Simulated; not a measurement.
# NiMo2Si2, a composed functional: a self-consistent calculation at fixed positions

Program: an electronic-structure code (development build), plane waves with its own PAW datasets. The cell is a known structure type with other elements put in, then strained and with its atoms displaced. It was generated, and needn't be a real material.

## Input

Lengths are in Å, energies in eV and positions fractional. Keys for the starting density, mixing and convergence are left out.

```yaml
crystal:
  lattice:
    - [0.017166, 0.061508, 3.42819]
    - [3.850593, -2.498608, 1.689174]
    - [3.837118, 2.504344, -1.651009]
  atoms:
    - { symbol: Ni, position: [0.997888, 0.995026, 0.991868], spin: 1.4 }
    - { symbol: Mo, position: [0.498556, 0.69643, 0.695106], spin: 1.4 }
    - { symbol: Mo, position: [0.521751, 0.287952, 0.300943], spin: -1.4 }
    - { symbol: Si, position: [0.796301, 0.703022, 0.295321] }
    - { symbol: Si, position: [0.197748, 0.294724, 0.704265] }
  symmetry: { detect: false, time_reversal: true }
kpoints:
  mp_grid: { grid: [4, 3, 3], shift: [0, 0, 0] }
magnetization:
  spin_polarized: true
scf:
  occupations: { method: fermi_dirac }
hamiltonian:
  pseudopotentials: { kind: paw }
  xc: { exchange: pbe, correlation: pbe, exx: { coeff: 0.246 } }
basis:
  ecutwfc: 420
```

## Result

The hybrid ran on the mesh above. Its free energy and density were then corrected to a 6×4×4 mesh, by adding the change that a PBE run showed between the two meshes.

- Free energy: -17026.8566 eV per cell, -3405.3713 eV per atom (its zero depends on the PAW datasets)
- Valence electrons: 54
- k-points at the start of the run: 19
- Spin: collinear
- Total spin moment of the cell: about 0.3 μB

Electrons near each atom are the smooth valence density's integral over a sphere (radii in Å: Ni 1.38, Mo 1.40, Si 1.40). The spheres may overlap, only waves up to 11 Å⁻¹ are summed, and the values aren't ionic charges. The spin moments are the program's own, from other spheres that don't overlap.

| Atom | Electrons | Spin moment, μB |
|---|---|---|
| Ni 1 | 18.26 | 0.05 |
| Mo 2 | 12.71 | 0.12 |
| Mo 3 | 12.67 | 0.12 |
| Si 4 | 4.35 | 0.00 |
| Si 5 | 4.38 | 0.00 |

Long-wave Fourier components of the smooth valence density, as its integral over the cell times exp(-iG·r), in electrons:

| h k l | d, Å | Re | Im |
|---|---|---|---|
| 0 0 1 | 4.230 | 7.62 | 0.71 |
| 0 1 0 | 4.225 | 8.52 | 0.19 |
| 0 1 1 | 3.844 | 3.27 | 0.31 |
| 1 1 0 | 3.141 | 17.2 | 0.46 |
| 1 0 -1 | 3.118 | 15.6 | -0.89 |
| 1 0 0 | 2.885 | -0.55 | 1.14 |
| 1 1 -1 | 2.792 | -0.40 | 0.32 |
| 0 1 -1 | 2.531 | 24.0 | 0.21 |
| 1 1 1 | 2.318 | 20.4 | 1.12 |
| 1 -1 -1 | 2.297 | 21.1 | -1.96 |
| 0 1 2 | 2.287 | 20.1 | 2.21 |
| 0 2 1 | 2.285 | 19.8 | 2.25 |
| 1 2 0 | 2.267 | 20.2 | 1.18 |
| 1 0 -2 | 2.251 | 20.3 | -1.78 |

This state isn't known to be the ground state.
